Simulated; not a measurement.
# Fe3CrP4, RPBE with spin-orbit coupling: a self-consistent calculation at fixed positions

Program: an electronic-structure code (development build), plane waves with its own PAW datasets. The cell is a crystal's, with a point defect. It was generated, and needn't be a real material.

## Input

Lengths are in Å, energies in eV and positions fractional. Keys for the starting density, mixing and convergence are left out.

```yaml
crystal:
  lattice:
    - [5.202285, -0.024689, -0.067789]
    - [-0.027537, 5.493533, -0.040695]
    - [-0.040454, -0.021774, 3.03216]
  atoms:
    - { symbol: Fe, position: [0.004135, 0.196234, 0.273898], spin: 4, spin_axis: [-0.01334, -0.00718, 0.99989] }
    - { symbol: Fe, position: [0.983518, 0.788255, 0.765324], spin: 4, spin_axis: [-0.01334, -0.00718, 0.99989] }
    - { symbol: Fe, position: [0.480216, 0.711109, 0.72528], spin: 4, spin_axis: [-0.01334, -0.00718, 0.99989] }
    - { symbol: Cr, position: [0.509816, 0.306284, 0.300535], spin: 3, spin_axis: [-0.01334, -0.00718, 0.99989] }
    - { symbol: P, position: [0.197582, 0.583229, 0.294292] }
    - { symbol: P, position: [0.796792, 0.425833, 0.831534] }
    - { symbol: P, position: [0.303678, 0.05349, 0.873646] }
    - { symbol: P, position: [0.691527, 0.933942, 0.276221] }
kpoints:
  mp_grid: { grid: [4, 4, 6], shift: [0.0, 0.0, 0.0] }
magnetization:
  noncollinear: true
  spin_orbit: true
scf:
  occupations: { method: fermi_dirac }
hamiltonian:
  pseudopotentials: { kind: paw_fr }
  xc: rpbe
total_charge: 1
basis:
  ecutwfc: 420
```

## Result

- Free energy: -19894.4732 eV per cell, -2486.8091 eV per atom (its zero depends on the PAW datasets)
- Energy extrapolated to zero smearing: -19894.3789 eV per cell
- Valence electrons: 81
- k-points at the start of the run: 96
- Spin: spinor wavefunctions
- Total spin moment of the cell: about (0.0, 0.0, 3.1) μB

Electrons near each atom are the smooth valence density's integral over a sphere (radii in Å: Fe 1.40, Cr 1.40, P 1.39). The spheres may overlap, only waves up to 11 Å⁻¹ are summed, and the values aren't ionic charges. The spin moments are the program's own, under a smooth weight round each atom that overlaps its neighbours', so an atom can show some of a neighbour's spin and they needn't add up to the total.

| Atom | Electrons | Spin moment (x, y, z), μB |
|---|---|---|
| Fe 1 | 16.62 | -0.01, -0.01, 0.91 |
| Fe 2 | 16.73 | -0.01, 0.00, 0.73 |
| Fe 3 | 16.88 | -0.01, -0.01, 0.79 |
| Cr 4 | 14.45 | -0.01, -0.01, 0.63 |
| P 5 | 5.46 | 0.00, 0.00, 0.03 |
| P 6 | 5.37 | 0.00, 0.00, 0.03 |
| P 7 | 5.42 | 0.00, 0.00, 0.03 |
| P 8 | 5.39 | 0.00, 0.00, 0.04 |

Long-wave Fourier components of the smooth valence density, as its integral over the cell times exp(-iG·r), in electrons:

| h k l | d, Å | Re | Im |
|---|---|---|---|
| 0 1 0 | 5.493 | 0.79 | 3.23 |
| 1 0 0 | 5.201 | 1.83 | 0.09 |
| 1 -1 0 | 3.796 | 9.87 | 2.16 |
| 1 1 0 | 3.758 | 12.1 | -1.81 |
| 0 0 1 | 3.031 | -4.02 | 1.80 |
| 0 2 0 | 2.746 | -30.9 | -1.07 |
| 0 1 -1 | 2.671 | 37.8 | 3.37 |
| 1 0 -1 | 2.650 | 3.36 | 2.21 |
| 0 1 1 | 2.637 | -34.5 | 1.54 |
| 2 0 0 | 2.600 | 35.4 | 3.03 |
| 1 0 1 | 2.589 | 3.85 | -2.04 |
| 1 -2 0 | 2.439 | 2.35 | 2.33 |
| 1 2 0 | 2.419 | -6.08 | -2.29 |
| 1 1 -1 | 2.394 | -1.93 | 1.16 |

This state isn't known to be the ground state.
